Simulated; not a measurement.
# PbO6MgSr2, r2SCAN: a self-consistent calculation at fixed positions

Program: an electronic-structure code (development build), plane waves with its own PAW datasets. The cell is a known structure type with other elements put in, then strained and with its atoms displaced. It was generated, and needn't be a real material.

## Input

Lengths are in Å, energies in eV and positions fractional. Keys for the starting density, mixing and convergence are left out.

```yaml
crystal:
  lattice:
    - [0.018156, 5.793498, 0.026192]
    - [5.877762, 0.018156, 0.033667]
    - [2.924017, 2.887201, -4.050758]
  atoms:
    - { symbol: Pb, position: [0.011784, 0.027385, 0.95482] }
    - { symbol: O, position: [0.275381, 0.250398, 0.972383] }
    - { symbol: O, position: [0.229523, 0.721883, 0.028819] }
    - { symbol: O, position: [0.739818, 0.752422, 0.0049] }
    - { symbol: O, position: [0.768739, 0.257623, 0.995412] }
    - { symbol: Mg, position: [0.518324, 0.496654, 0.992218] }
    - { symbol: O, position: [0.2654, 0.2561, 0.499243] }
    - { symbol: O, position: [0.769474, 0.767586, 0.477279] }
    - { symbol: Sr, position: [0.765648, 0.268372, 0.487769] }
    - { symbol: Sr, position: [0.261363, 0.770319, 0.51129] }
kpoints:
  mp_grid: { grid: [4, 4, 5], shift: [0.5, 0.0, 0.0] }
magnetization:
  spin_polarized: false
scf:
  occupations: { method: gaussian, width: 0.0714 }
  lower_state_search: "off"
hamiltonian:
  pseudopotentials: { kind: paw }
  xc: r2scan
basis:
  ecutwfc: 500
```

## Result

- Free energy: -24371.4928 eV per cell, -2437.1493 eV per atom (its zero depends on the PAW datasets)
- Energy extrapolated to zero smearing: -24371.4717 eV per cell
- Valence electrons: 80
- k-points at the start of the run: 40
- Spin: not polarised

Electrons near each atom are the smooth valence density's integral over a sphere (radii in Å: Pb 1.40, O 0.95, Mg 1.40, Sr 1.40). The spheres may overlap, only waves up to 11 Å⁻¹ are summed, and the values aren't ionic charges.

| Atom | Electrons |
|---|---|
| Pb 1 | 12.86 |
| O 2 | 5.63 |
| O 3 | 5.58 |
| O 4 | 5.65 |
| O 5 | 5.73 |
| Mg 6 | 9.66 |
| O 7 | 5.77 |
| O 8 | 5.58 |
| Sr 9 | 7.95 |
| Sr 10 | 7.94 |

Long-wave Fourier components of the smooth valence density, as its integral over the cell times exp(-iG·r), in electrons:

| h k l | d, Å | Re | Im |
|---|---|---|---|
| 0 1 0 | 4.796 | 1.19 | -2.10 |
| 1 0 0 | 4.744 | 2.47 | 0.24 |
| 0 1 1 | 4.743 | 2.33 | 0.77 |
| 1 0 1 | 4.704 | 3.31 | 2.61 |
| 1 1 1 | 4.139 | 15.7 | 1.15 |
| 1 -1 0 | 4.113 | 15.4 | -0.79 |
| 0 0 1 | 4.080 | 15.1 | 2.17 |
| 0 2 1 | 2.939 | 14.1 | -3.54 |
| 1 1 0 | 2.927 | 13.8 | -1.52 |
| 1 -1 1 | 2.899 | 13.7 | 3.55 |
| 2 0 1 | 2.897 | 13.9 | -2.26 |
| 1 -1 -1 | 2.894 | 13.6 | -2.46 |
| 1 1 2 | 2.885 | 13.5 | -0.61 |
| 1 2 1 | 2.511 | -2.75 | -0.72 |

This state isn't known to be the ground state.
